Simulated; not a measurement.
# Al4Ti2, PBE: a self-consistent calculation at fixed positions

Program: an electronic-structure code (development build), plane waves with its own PAW datasets. The cell is strained, with displaced atoms. It was generated, and needn't be a real material.

## Input

Lengths are in Å, energies in eV and positions fractional. Keys for the starting density, mixing and convergence are left out.

```yaml
crystal:
  lattice:
    - [-0.102536, 3.798696, -0.003451]
    - [6.079801, -2.055964, -0.01963]
    - [0.014237, 0.003515, -3.961722]
  atoms:
    - { symbol: Al, position: [0.014467, 0.001445, 0.998925] }
    - { symbol: Al, position: [0.202277, 0.353037, 0.483169] }
    - { symbol: Al, position: [0.818432, 0.642648, 0.524123] }
    - { symbol: Ti, position: [0.356128, 0.702633, 0.003061] }
    - { symbol: Ti, position: [0.629204, 0.297857, 0.983736] }
    - { symbol: Al, position: [0.47994, 0.974578, 0.496636] }
kpoints:
  mp_grid: { grid: [5, 3, 5], shift: [0.5, 0.0, 0.5] }
magnetization:
  spin_polarized: false
scf:
  occupations: { method: fermi_dirac }
  lower_state_search: "off"
hamiltonian:
  pseudopotentials: { kind: paw }
  xc: pbe
basis:
  ecutwfc: 420
```

## Result

- Free energy: -7151.2397 eV per cell, -1191.8733 eV per atom (its zero depends on the PAW datasets)
- Energy extrapolated to zero smearing: -7151.1982 eV per cell
- Valence electrons: 36
- k-points at the start of the run: 38
- Spin: not polarised

Electrons near each atom are the smooth valence density's integral over a sphere (radii in Å: Al 1.40, Ti 1.40). The spheres may overlap, only waves up to 11 Å⁻¹ are summed, and the values aren't ionic charges.

| Atom | Electrons |
|---|---|
| Al 1 | 2.50 |
| Al 2 | 2.39 |
| Al 3 | 2.44 |
| Ti 4 | 11.13 |
| Ti 5 | 11.07 |
| Al 6 | 2.46 |

Long-wave Fourier components of the smooth valence density, as its integral over the cell times exp(-iG·r), in electrons:

| h k l | d, Å | Re | Im |
|---|---|---|---|
| 0 1 0 | 6.022 | -4.61 | 0.29 |
| 0 0 1 | 3.962 | 15.3 | 0.79 |
| 1 -1 0 | 3.676 | -7.89 | -0.58 |
| 1 0 0 | 3.566 | -10.3 | -0.79 |
| 0 1 1 | 3.321 | -2.88 | -0.31 |
| 0 1 -1 | 3.299 | -4.40 | 0.17 |
| 0 2 0 | 3.011 | -11.3 | 0.22 |
| 1 -2 0 | 2.834 | 12.6 | 0.83 |
| 1 -1 -1 | 2.695 | -7.49 | -0.06 |
| 1 -1 1 | 2.694 | -5.94 | -0.56 |
| 1 1 0 | 2.688 | 11.5 | 0.44 |
| 1 0 1 | 2.656 | -8.83 | -0.78 |
| 1 0 -1 | 2.645 | -7.50 | -0.05 |
| 0 2 1 | 2.406 | -10.1 | -0.43 |

This state isn't known to be the ground state.
